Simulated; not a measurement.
# Cu2Ti4S8, a composed functional: a self-consistent calculation at fixed positions

Program: an electronic-structure code (development build), plane waves with its own PAW datasets. The cell is a slab in vacuum. It was generated, and needn't be a real material.

## Input

Lengths are in Å, energies in eV and positions fractional. Keys for the starting density, mixing and convergence are left out.

```yaml
crystal:
  lattice:
    - [7.242091, 0.0, 0.0]
    - [3.422087, -6.319332, 0.0]
    - [0.0, 0.0, 21.66694161]
  atoms:
    - { symbol: Cu, position: [0.360772, 0.367439, 0.57334612] }
    - { symbol: Cu, position: [0.04346, 0.043697, 0.49880101] }
    - { symbol: Ti, position: [0.524212, 0.542864, 0.40716133] }
    - { symbol: Ti, position: [0.027852, 0.570961, 0.39230271] }
    - { symbol: Ti, position: [0.569865, 0.039067, 0.40607765] }
    - { symbol: Ti, position: [0.677306, 0.722382, 0.52681126] }
    - { symbol: S, position: [0.539673, 0.567905, 0.60255494] }
    - { symbol: S, position: [0.404084, 0.867906, 0.4640649] }
    - { symbol: S, position: [0.509026, 0.055162, 0.60044159] }
    - { symbol: S, position: [0.019768, 0.056222, 0.60509439] }
    - { symbol: S, position: [0.987887, 0.586666, 0.60769729] }
    - { symbol: S, position: [0.837809, 0.897051, 0.45327438] }
    - { symbol: S, position: [0.360997, 0.396725, 0.45864477] }
    - { symbol: S, position: [0.844641, 0.420469, 0.46233478] }
kpoints:
  mp_grid: { grid: [3, 3, 1], shift: [0.5, 0.5, 0.0] }
magnetization:
  spin_polarized: false
scf:
  occupations: { method: fermi_dirac }
  lower_state_search: "off"
hamiltonian:
  pseudopotentials: { kind: paw }
  xc: { exchange: { slater: 0.65, b88: 0.35 }, correlation: pbe }
efield:
  axis: 3
  dipole_correction: true
basis:
  ecutwfc: 420
```

## Result

- Free energy: -29909.0156 eV per cell, -2136.3583 eV per atom (its zero depends on the PAW datasets)
- Energy extrapolated to zero smearing: -29908.6391 eV per cell
- Valence electrons: 134
- k-points at the start of the run: 5
- Spin: not polarised

Electrons near each atom are the smooth valence density's integral over a sphere (radii in Å: Cu 1.40, Ti 1.40, S 1.32). The spheres may overlap, only waves up to 11 Å⁻¹ are summed, and the values aren't ionic charges.

| Atom | Electrons |
|---|---|
| Cu 1 | 18.60 |
| Cu 2 | 18.41 |
| Ti 3 | 10.95 |
| Ti 4 | 10.60 |
| Ti 5 | 11.19 |
| Ti 6 | 11.06 |
| S 7 | 5.01 |
| S 8 | 5.50 |
| S 9 | 5.15 |
| S 10 | 4.84 |
| S 11 | 4.91 |
| S 12 | 5.65 |
| S 13 | 5.38 |
| S 14 | 5.36 |

Long-wave Fourier components of the smooth valence density, as its integral over the cell times exp(-iG·r), in electrons:

| h k l | d, Å | Re | Im |
|---|---|---|---|
| 0 0 1 | 21.667 | -118 | -1.69 |
| 0 0 2 | 10.834 | 77.4 | 2.92 |
| 0 0 3 | 7.222 | -29.3 | -3.38 |
| 1 0 0 | 6.368 | -10.2 | -1.69 |
| 0 1 0 | 6.319 | -6.38 | -0.34 |
| 1 1 0 | 6.198 | -4.74 | 9.32 |
| 1 0 1 | 6.110 | 14.4 | 0.73 |
| 1 0 -1 | 6.110 | 1.49 | 2.26 |
| 0 1 1 | 6.067 | 9.64 | 1.00 |
| 0 1 -1 | 6.067 | -3.45 | 0.21 |
| 1 1 1 | 5.959 | 1.84 | -4.16 |
| 1 1 -1 | 5.959 | 3.06 | -7.75 |
| 1 0 2 | 5.490 | -12.8 | 0.98 |
| 1 0 -2 | 5.490 | 9.50 | -2.60 |

This state isn't known to be the ground state.
